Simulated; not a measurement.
# H5PtNa2GeSrGa, r2SCAN: a self-consistent calculation at fixed positions

Program: an electronic-structure code (development build), plane waves with its own PAW datasets. The cell is a stack of two films. It was generated, and needn't be a real material.

## Input

Lengths are in Å, energies in eV and positions fractional. Keys for the starting density, mixing and convergence are left out.

```yaml
crystal:
  lattice:
    - [4.636403, 0.052761, 0.007066]
    - [-0.173038, 4.916896, 0.004557]
    - [0.012396, 0.007966, 7.811741]
  atoms:
    - { symbol: H, position: [0.781304, 0.30944, 0.311724] }
    - { symbol: H, position: [0.98931, 0.08276, 0.111545] }
    - { symbol: H, position: [0.274849, 0.812909, 0.389806] }
    - { symbol: H, position: [0.560039, 0.521859, 0.107294] }
    - { symbol: Pt, position: [0.760203, 0.314592, 0.107466] }
    - { symbol: Na, position: [0.268467, 0.309197, 0.352537] }
    - { symbol: Na, position: [0.775665, 0.794988, 0.35974] }
    - { symbol: H, position: [0.556326, 0.735303, 0.633865] }
    - { symbol: Ge, position: [0.545121, 0.251369, 0.912068] }
    - { symbol: Sr, position: [0.056444, 0.804855, 0.770436] }
    - { symbol: Ga, position: [0.55336, 0.356388, 0.633497] }
kpoints:
  mp_grid: { grid: [4, 4, 3], shift: [0.0, 0.5, 0.0] }
magnetization:
  spin_polarized: false
scf:
  occupations: { method: fermi_dirac }
  lower_state_search: "off"
hamiltonian:
  pseudopotentials: { kind: paw }
  xc: r2scan
basis:
  ecutwfc: 500
```

## Result

- Free energy: -27238.3015 eV per cell, -2476.2092 eV per atom (its zero depends on the PAW datasets)
- Energy extrapolated to zero smearing: -27238.2504 eV per cell
- Valence electrons: 78
- k-points at the start of the run: 24
- Spin: not polarised

Electrons near each atom are the smooth valence density's integral over a sphere (radii in Å: H 0.66, Pt 1.40, Na 1.40, Ge 1.40, Sr 1.40, Ga 1.40). The spheres may overlap, only waves up to 11 Å⁻¹ are summed, and the values aren't ionic charges.

| Atom | Electrons |
|---|---|
| H 1 | 0.73 |
| H 2 | 0.74 |
| H 3 | 0.60 |
| H 4 | 0.93 |
| Pt 5 | 18.34 |
| Na 6 | 8.38 |
| Na 7 | 8.29 |
| H 8 | 0.63 |
| Ge 9 | 14.63 |
| Sr 10 | 7.95 |
| Ga 11 | 12.12 |

Long-wave Fourier components of the smooth valence density, as its integral over the cell times exp(-iG·r), in electrons:

| h k l | d, Å | Re | Im |
|---|---|---|---|
| 0 0 1 | 7.812 | 6.36 | -1.27 |
| 0 1 0 | 4.918 | -11.2 | -26.9 |
| 1 0 0 | 4.635 | -14.8 | 19.5 |
| 0 1 1 | 4.166 | -2.09 | -13.6 |
| 0 1 -1 | 4.159 | 3.03 | -15.9 |
| 1 0 1 | 3.992 | 5.46 | 2.11 |
| 1 0 -1 | 3.981 | -6.87 | 19.6 |
| 0 0 2 | 3.906 | -2.69 | 1.43 |
| 1 -1 0 | 3.414 | 2.64 | -25.4 |
| 1 1 0 | 3.334 | 14.9 | 17.3 |
| 1 -1 1 | 3.130 | -3.83 | -9.89 |
| 1 -1 -1 | 3.127 | -34.4 | -5.08 |
| 1 1 1 | 3.070 | 2.01 | 9.35 |
| 1 1 -1 | 3.062 | 23.9 | -13.6 |

This state isn't known to be the ground state.
